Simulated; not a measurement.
# O4BrBi2Dy, a composed functional: a self-consistent calculation at fixed positions

Program: an electronic-structure code (development build), plane waves with its own PAW datasets. The cell is a known structure type with other elements put in, at an estimated volume. It was generated, and needn't be a real material.

## Input

Lengths are in Å, energies in eV and positions fractional. Keys for the starting density, mixing and convergence are left out.

```yaml
crystal:
  lattice:
    - [3.862604, 0.0, 0.0]
    - [0.0, 3.862604, 0.0]
    - [0.0, 0.0, 8.909618]
  atoms:
    - { symbol: O, position: [0.5, 0.0, 0.842] }
    - { symbol: O, position: [0.0, 0.5, 0.842] }
    - { symbol: O, position: [0.5, 0.0, 0.158] }
    - { symbol: O, position: [0.0, 0.5, 0.158] }
    - { symbol: Br, position: [0.0, 0.0, 0.5] }
    - { symbol: Bi, position: [0.5, 0.5, 0.7187] }
    - { symbol: Bi, position: [0.5, 0.5, 0.2813] }
    - { symbol: Dy, position: [0.0, 0.0, 0.0] }
kpoints:
  mp_grid: { grid: [5, 5, 2], shift: [0.0, 0.0, 0.0] }
magnetization:
  spin_polarized: false
scf:
  occupations: { method: fermi_dirac }
  lower_state_search: "off"
hamiltonian:
  pseudopotentials: { kind: paw }
  xc: { exchange: slater, correlation: lyp }
basis:
  ecutwfc: 420
```

## Result

- Free energy: -39097.9953 eV per cell, -4887.2494 eV per atom (its zero depends on the PAW datasets)
- Energy extrapolated to zero smearing: -39097.5832 eV per cell
- Valence electrons: 81
- k-points at the start of the run: 12
- Spin: not polarised

Electrons near each atom are the smooth valence density's integral over a sphere (radii in Å: O 0.95, Br 1.40, Bi 1.40, Dy 1.40). The spheres may overlap, only waves up to 11 Å⁻¹ are summed, and the values aren't ionic charges.

| Atom | Electrons |
|---|---|
| O 1 | 5.63 |
| O 2 | 5.63 |
| O 3 | 5.63 |
| O 4 | 5.63 |
| Br 5 | 6.03 |
| Bi 6 | 12.79 |
| Bi 7 | 12.79 |
| Dy 8 | 17.91 |

Long-wave Fourier components of the smooth valence density, as its integral over the cell times exp(-iG·r), in electrons:

| h k l | d, Å | Re | Im |
|---|---|---|---|
| 0 0 1 | 8.910 | 19.7 | 0.00 |
| 0 0 2 | 4.455 | -7.97 | 0.00 |
| 0 1 0 | 3.863 | -0.60 | 0.00 |
| 1 0 0 | 3.863 | -0.60 | 0.00 |
| 0 1 1 | 3.544 | 14.0 | 0.00 |
| 0 1 -1 | 3.544 | 14.0 | 0.00 |
| 1 0 1 | 3.544 | 14.0 | 0.00 |
| 1 0 -1 | 3.544 | 14.0 | 0.00 |
| 0 0 3 | 2.970 | 0.84 | 0.00 |
| 0 1 2 | 2.918 | 29.0 | 0.00 |
| 0 1 -2 | 2.918 | 29.0 | 0.00 |
| 1 0 2 | 2.918 | 29.0 | 0.00 |
| 1 0 -2 | 2.918 | 29.0 | 0.00 |
| 1 1 0 | 2.731 | 11.4 | 0.00 |

This state isn't known to be the ground state.
